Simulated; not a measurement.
# Sm2P2, a composed functional: a self-consistent calculation at fixed positions

Program: an electronic-structure code (development build), plane waves with its own PAW datasets. The cell is strained, with displaced atoms. It was generated, and needn't be a real material.

## Input

Lengths are in Å, energies in eV and positions fractional. Keys for the starting density, mixing and convergence are left out.

```yaml
crystal:
  lattice:
    - [-2.783433, 5.516541, 2.72401]
    - [2.839379, -0.028713, 2.83738]
    - [2.807826, 2.769047, 0.00284]
  atoms:
    - { symbol: Sm, position: [0.004014, 5.9e-05, 0.004527] }
    - { symbol: Sm, position: [0.499594, 0.483228, 0.00357] }
    - { symbol: P, position: [0.247296, 0.75158, 0.496169] }
    - { symbol: P, position: [0.763556, 0.246243, 0.48038] }
kpoints:
  mp_grid: { grid: [3, 5, 6], shift: [0.5, 0.0, 0.0] }
magnetization:
  spin_polarized: false
scf:
  occupations: { method: fermi_dirac, width: 0.0301 }
  lower_state_search: standard
hamiltonian:
  pseudopotentials: { kind: paw }
  xc: { exchange: r2scan, correlation: pbesol }
basis:
  ecutwfc: 500
```

## Result

- Free energy: -18058.1023 eV per cell, -4514.5256 eV per atom (its zero depends on the PAW datasets)
- Energy extrapolated to zero smearing: -18058.0863 eV per cell
- Valence electrons: 42
- k-points at the start of the run: 46
- Spin: not polarised

Electrons near each atom are the smooth valence density's integral over a sphere (radii in Å: Sm 1.40, P 1.39). The spheres may overlap, only waves up to 11 Å⁻¹ are summed, and the values aren't ionic charges.

| Atom | Electrons |
|---|---|
| Sm 1 | 13.80 |
| Sm 2 | 13.74 |
| P 3 | 4.80 |
| P 4 | 4.77 |

Long-wave Fourier components of the smooth valence density, as its integral over the cell times exp(-iG·r), in electrons:

| h k l | d, Å | Re | Im |
|---|---|---|---|
| 1 0 0 | 6.372 | 0.43 | -0.39 |
| 0 1 0 | 3.420 | 0.14 | -1.03 |
| 0 1 1 | 3.396 | -0.30 | -1.11 |
| 1 0 1 | 3.360 | -0.02 | -0.32 |
| 1 -1 0 | 3.273 | 14.2 | -1.02 |
| 1 1 1 | 3.228 | 14.1 | 0.08 |
| 0 0 1 | 3.225 | 14.1 | -0.81 |
| 2 0 0 | 3.186 | 14.0 | -0.12 |
| 1 -1 -1 | 2.809 | 19.3 | -1.00 |
| 1 1 0 | 2.807 | 19.3 | 0.56 |
| 2 0 1 | 2.771 | 19.0 | -0.73 |
| 2 -1 0 | 2.578 | -0.27 | 0.40 |
| 1 0 -1 | 2.557 | -0.25 | -0.13 |
| 2 1 1 | 2.545 | -0.09 | -1.21 |

This state isn't known to be the ground state.
